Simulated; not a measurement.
# Nb6Mn6Si6, PBE: a self-consistent calculation at fixed positions

Program: an electronic-structure code (development build), plane waves with its own PAW datasets. The cell is a slab in vacuum. It was generated, and needn't be a real material.

## Input

Lengths are in Å, energies in eV and positions fractional. Keys for the starting density, mixing and convergence are left out.

```yaml
crystal:
  lattice:
    - [3.520942, 0.0, 0.0]
    - [-0.115072, 6.044541, 0.0]
    - [0.0, 0.0, 18.408189]
  atoms:
    - { symbol: Nb, position: [0.492299, 0.959524, 0.027614] }
    - { symbol: Nb, position: [0.372388, 0.485156, 0.325507] }
    - { symbol: Nb, position: [0.405235, 0.990034, 0.269482] }
    - { symbol: Nb, position: [0.239027, 0.503938, 0.563858] }
    - { symbol: Nb, position: [0.430991, 0.335734, 0.146784] }
    - { symbol: Nb, position: [0.314152, 0.872137, 0.444454] }
    - { symbol: Mn, position: [0.861712, 0.639407, 0.216766] }
    - { symbol: Mn, position: [0.752619, 0.178599, 0.514026] }
    - { symbol: Mn, position: [0.965998, 0.642571, 0.075003] }
    - { symbol: Mn, position: [0.83543, 0.148894, 0.371081] }
    - { symbol: Mn, position: [0.945076, 0.000221, 0.145335] }
    - { symbol: Mn, position: [0.817403, 0.522126, 0.438903] }
    - { symbol: Si, position: [0.905375, 0.261643, 0.244475] }
    - { symbol: Si, position: [0.750488, 0.805544, 0.537746] }
    - { symbol: Si, position: [0.978323, 0.268204, 0.051636] }
    - { symbol: Si, position: [0.836499, 0.78295, 0.344385] }
    - { symbol: Si, position: [0.44609, 0.761321, 0.146273] }
    - { symbol: Si, position: [0.27849, 0.288813, 0.43539] }
kpoints:
  mp_grid: { grid: [5, 3, 1], shift: [0.0, 0.0, 0.0] }
magnetization:
  spin_polarized: false
scf:
  occupations: { method: fermi_dirac }
  lower_state_search: "off"
hamiltonian:
  pseudopotentials: { kind: paw }
  xc: pbe
basis:
  ecutwfc: 420
```

## Result

- Free energy: -54520.4221 eV per cell, -3028.9123 eV per atom (its zero depends on the PAW datasets)
- Energy extrapolated to zero smearing: -54520.1189 eV per cell
- Valence electrons: 192
- k-points at the start of the run: 8
- Spin: not polarised

Electrons near each atom are the smooth valence density's integral over a sphere (radii in Å: Nb 1.40, Mn 1.40, Si 1.40). The spheres may overlap, only waves up to 11 Å⁻¹ are summed, and the values aren't ionic charges.

| Atom | Electrons |
|---|---|
| Nb 1 | 11.35 |
| Nb 2 | 11.70 |
| Nb 3 | 11.71 |
| Nb 4 | 11.26 |
| Nb 5 | 11.68 |
| Nb 6 | 11.68 |
| Mn 7 | 15.22 |
| Mn 8 | 14.88 |
| Mn 9 | 14.96 |
| Mn 10 | 15.43 |
| Mn 11 | 15.36 |
| Mn 12 | 15.37 |
| Si 13 | 4.28 |
| Si 14 | 3.87 |
| Si 15 | 3.86 |
| Si 16 | 4.32 |
| Si 17 | 4.63 |
| Si 18 | 4.69 |

Long-wave Fourier components of the smooth valence density, as the integral over the cell of the density times exp(-iG·r), in electrons:

| h k l | d, Å | Re | Im |
|---|---|---|---|
| 0 0 1 | 18.408 | -27.6 | -95.7 |
| 0 0 2 | 9.204 | 25.0 | -15.0 |
| 0 0 3 | 6.136 | -24.0 | -24.7 |
| 0 1 0 | 6.045 | -0.87 | 0.70 |
| 0 1 1 | 5.743 | 15.6 | 12.8 |
| 0 1 -1 | 5.743 | 8.89 | 20.2 |
| 0 1 2 | 5.052 | 9.83 | -1.01 |
| 0 1 -2 | 5.052 | -9.12 | -5.37 |
| 0 0 4 | 4.602 | -0.31 | -6.42 |
| 0 1 3 | 4.306 | 5.30 | -2.74 |
| 0 1 -3 | 4.306 | 2.35 | 6.65 |
| 0 0 5 | 3.682 | -0.73 | 1.12 |
| 0 1 4 | 3.662 | 1.82 | 10.8 |
| 0 1 -4 | 3.662 | 8.32 | 5.69 |

This state isn't known to be the ground state. Spin polarisation was switched off, and a magnetic state may lie much lower.
